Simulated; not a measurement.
# B4W3Co4, BLYP with spin-orbit coupling: a self-consistent calculation at fixed positions

Program: an electronic-structure code (development build), plane waves with its own PAW datasets. The cell is a crystal's, with a point defect. It was generated, and needn't be a real material.

## Input

Lengths are in Å, energies in eV and positions fractional. Keys for the starting density, mixing and convergence are left out.

```yaml
crystal:
  lattice:
    - [5.746543, 0.056515, -0.016518]
    - [0.031509, 3.170231, -0.021163]
    - [-0.019126, -0.043951, 6.724606]
  atoms:
    - { symbol: B, position: [0.748115, 0.159432, 0.63172] }
    - { symbol: B, position: [0.731847, 0.651726, 0.151655] }
    - { symbol: B, position: [0.26849, 0.214945, 0.852781] }
    - { symbol: B, position: [0.225316, 0.807172, 0.41343] }
    - { symbol: W, position: [0.019175, 0.305061, 0.185822] }
    - { symbol: W, position: [0.48199, 0.708253, 0.667892] }
    - { symbol: W, position: [0.539544, 0.340531, 0.317277] }
    - { symbol: Co, position: [0.147243, 0.351072, 0.556254] }
    - { symbol: Co, position: [0.366646, 0.812298, 0.022164] }
    - { symbol: Co, position: [0.616399, 0.285633, 0.954188] }
    - { symbol: Co, position: [0.857705, 0.696748, 0.429231] }
kpoints:
  mp_grid: { grid: [3, 6, 3], shift: [0.0, 0.0, 0.0] }
magnetization:
  noncollinear: true
  spin_orbit: true
scf:
  occupations: { method: gaussian, width: 0.0405 }
hamiltonian:
  pseudopotentials: { kind: paw_fr }
  xc: blyp
basis:
  ecutwfc: 420
```

## Result

- Free energy: -52459.6528 eV per cell, -4769.0593 eV per atom (its zero depends on the PAW datasets)
- Energy extrapolated to zero smearing: -52459.6495 eV per cell
- Valence electrons: 122
- k-points at the start of the run: 28
- Spin: spinor wavefunctions, with every site's spin moment under 0.01 μB

Electrons near each atom are the smooth valence density's integral over a sphere (radii in Å: B 1.15, W 1.40, Co 1.39). The spheres may overlap, only waves up to 11 Å⁻¹ are summed, and the values aren't ionic charges.

| Atom | Electrons |
|---|---|
| B 1 | 2.96 |
| B 2 | 3.89 |
| B 3 | 3.15 |
| B 4 | 3.36 |
| W 5 | 12.74 |
| W 6 | 12.96 |
| W 7 | 13.07 |
| Co 8 | 17.77 |
| Co 9 | 17.70 |
| Co 10 | 17.67 |
| Co 11 | 18.06 |

Long-wave Fourier components of the smooth valence density, as its integral over the cell times exp(-iG·r), in electrons:

| h k l | d, Å | Re | Im |
|---|---|---|---|
| 0 0 1 | 6.724 | -5.37 | -10.2 |
| 1 0 0 | 5.746 | -14.3 | -1.24 |
| 1 0 -1 | 4.380 | -31.8 | 10.5 |
| 1 0 1 | 4.356 | -16.6 | -13.1 |
| 0 0 2 | 3.362 | 26.7 | -1.67 |
| 0 1 0 | 3.170 | -18.2 | -5.11 |
| 1 0 -2 | 2.909 | 16.7 | 0.95 |
| 1 0 2 | 2.895 | -20.3 | -9.88 |
| 0 1 -1 | 2.882 | 13.5 | -8.52 |
| 2 0 0 | 2.873 | 8.47 | -3.66 |
| 0 1 1 | 2.853 | 12.5 | -2.20 |
| 1 1 0 | 2.799 | -3.97 | -8.29 |
| 1 -1 0 | 2.752 | -5.58 | 0.22 |
| 2 0 -1 | 2.647 | -4.99 | 5.96 |

This state isn't known to be the ground state.
